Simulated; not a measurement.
# C2PtRb2, a composed functional: a self-consistent calculation at fixed positions

Program: an electronic-structure code (development build), plane waves with its own PAW datasets. The cell matches entry 1526414 of the Crystallography Open Database, at 1.038 times its volume per atom.

## Input

Lengths are in Å, energies in eV and positions fractional. Keys for the starting density, mixing and convergence are left out.

```yaml
crystal:
  lattice:
    - [5.436656, 0.0, 0.0]
    - [-2.718328, 4.708285, 0.0]
    - [0.0, 0.0, 5.290532]
  atoms:
    - { symbol: C, position: [0.0, 0.0, 0.3794] }
    - { symbol: C, position: [0.0, 0.0, 0.6206] }
    - { symbol: Pt, position: [0.0, 0.0, 0.0] }
    - { symbol: Rb, position: [0.3333, 0.6667, 0.2758] }
    - { symbol: Rb, position: [0.6667, 0.3333, 0.7242] }
kpoints:
  mp_grid: { grid: [4, 4, 4], shift: [0.0, 0.0, 0.0] }
magnetization:
  spin_polarized: false
scf:
  occupations: { method: cold, width: 0.0974 }
  lower_state_search: "off"
hamiltonian:
  pseudopotentials: { kind: paw }
  xc:
    exchange: { pbe: { weight: 1.0, kappa: 0.555, mu: 0.2184 } }
    correlation: { pbe: { weight: 1.0, beta: 0.054 } }
basis:
  ecutwfc: 420
```

## Result

- Free energy: -19550.4554 eV per cell, -3910.0911 eV per atom (its zero depends on the PAW datasets)
- Energy extrapolated to zero smearing: -19550.4554 eV per cell
- Valence electrons: 44
- k-points at the start of the run: 24
- Spin: not polarised

Electrons near each atom are the smooth valence density's integral over a sphere (radii in Å: C 1.06, Pt 1.40, Rb 1.40). The spheres may overlap, only waves up to 11 Å⁻¹ are summed, and the values aren't ionic charges.

| Atom | Electrons |
|---|---|
| C 1 | 4.27 |
| C 2 | 4.27 |
| Pt 3 | 17.20 |
| Rb 4 | 7.46 |
| Rb 5 | 7.46 |

Long-wave Fourier components of the smooth valence density, as its integral over the cell times exp(-iG·r), in electrons:

| h k l | d, Å | Re | Im |
|---|---|---|---|
| 0 0 1 | 5.290 | 8.17 | 0.00 |
| 1 0 0 | 4.708 | 15.0 | 0.00 |
| 0 1 0 | 4.708 | 15.0 | 0.00 |
| 1 -1 0 | 4.708 | 15.0 | 0.00 |
| 0 1 1 | 3.517 | 17.8 | 0.00 |
| 0 1 -1 | 3.517 | 0.66 | 0.00 |
| 1 0 1 | 3.517 | 0.66 | 0.00 |
| 1 0 -1 | 3.517 | 17.8 | 0.00 |
| 1 -1 1 | 3.517 | 17.8 | 0.00 |
| 1 -1 -1 | 3.517 | 0.66 | 0.00 |
| 1 1 0 | 2.718 | 21.0 | 0.00 |
| 2 -1 0 | 2.718 | 21.0 | 0.00 |
| 1 -2 0 | 2.718 | 21.0 | 0.00 |
| 0 0 2 | 2.645 | 3.30 | 0.00 |

This state isn't known to be the ground state.
